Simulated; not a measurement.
# CV, PBE with spin-orbit coupling: a self-consistent calculation at fixed positions

Program: an electronic-structure code (development build), plane waves with its own PAW datasets. The cell is a known structure type with other elements put in, at an estimated volume. It was generated, and needn't be a real material.

## Input

Lengths are in Å, energies in eV and positions fractional. Keys for the starting density, mixing and convergence are left out.

```yaml
crystal:
  lattice:
    - [0.0, 2.21641461, 2.21641461]
    - [2.21641461, 0.0, 2.21641461]
    - [2.21641461, 2.21641461, 0.0]
  atoms:
    - { symbol: C, position: [0.0, 0.0, 0.0] }
    - { symbol: V, position: [0.5, 0.5, 0.5], spin: 2, spin_axis: [0.96133, 0.07274, 0.26562] }
kpoints:
  mp_grid: { grid: [7, 7, 7], shift: [0.0, 0.0, 0.0] }
magnetization:
  noncollinear: true
  spin_orbit: true
scf:
  occupations: { method: fermi_dirac, width: 0.0186 }
hamiltonian:
  pseudopotentials: { kind: paw_fr }
  xc: pbe
basis:
  ecutwfc: 420
```

## Result

- Free energy: -3163.7472 eV per cell, -1581.8736 eV per atom (its zero depends on the PAW datasets)
- Energy extrapolated to zero smearing: -3163.7458 eV per cell
- Valence electrons: 17
- k-points at the start of the run: 172
- Spin: spinor wavefunctions
- Total spin moment of the cell: about (0.2, 0.0, 0.1) μB

Electrons near each atom are the smooth valence density's integral over a sphere (radii in Å: C 1.06, V 1.40). The spheres may overlap, only waves up to 11 Å⁻¹ are summed, and the values aren't ionic charges. The spin moments are the program's own, under a smooth weight round each atom that overlaps its neighbours', so an atom can show some of a neighbour's spin and they needn't add up to the total.

| Atom | Electrons | Spin moment (x, y, z), μB |
|---|---|---|
| C 1 | 3.72 | 0.02, 0.00, 0.01 |
| V 2 | 12.35 | 0.19, 0.01, 0.05 |

Long-wave Fourier components of the smooth valence density, as its integral over the cell times exp(-iG·r), in electrons:

| h k l | d, Å | Re | Im |
|---|---|---|---|
| 0 0 1 | 2.559 | -5.36 | 0.00 |
| 0 1 0 | 2.559 | -5.36 | 0.00 |
| 1 0 0 | 2.559 | -5.36 | 0.00 |
| 1 1 1 | 2.559 | -5.36 | 0.00 |
| 0 1 1 | 2.216 | 7.80 | 0.00 |
| 1 0 1 | 2.216 | 7.80 | 0.00 |
| 1 1 0 | 2.216 | 7.80 | 0.00 |
| 0 1 -1 | 1.567 | 4.53 | 0.00 |
| 1 0 -1 | 1.567 | 4.53 | 0.00 |
| 1 1 2 | 1.567 | 4.53 | 0.00 |
| 1 2 1 | 1.567 | 4.53 | 0.00 |
| 1 -1 0 | 1.567 | 4.53 | 0.00 |
| 2 1 1 | 1.567 | 4.53 | 0.00 |
| 0 1 2 | 1.337 | -2.74 | 0.00 |

This state isn't known to be the ground state.
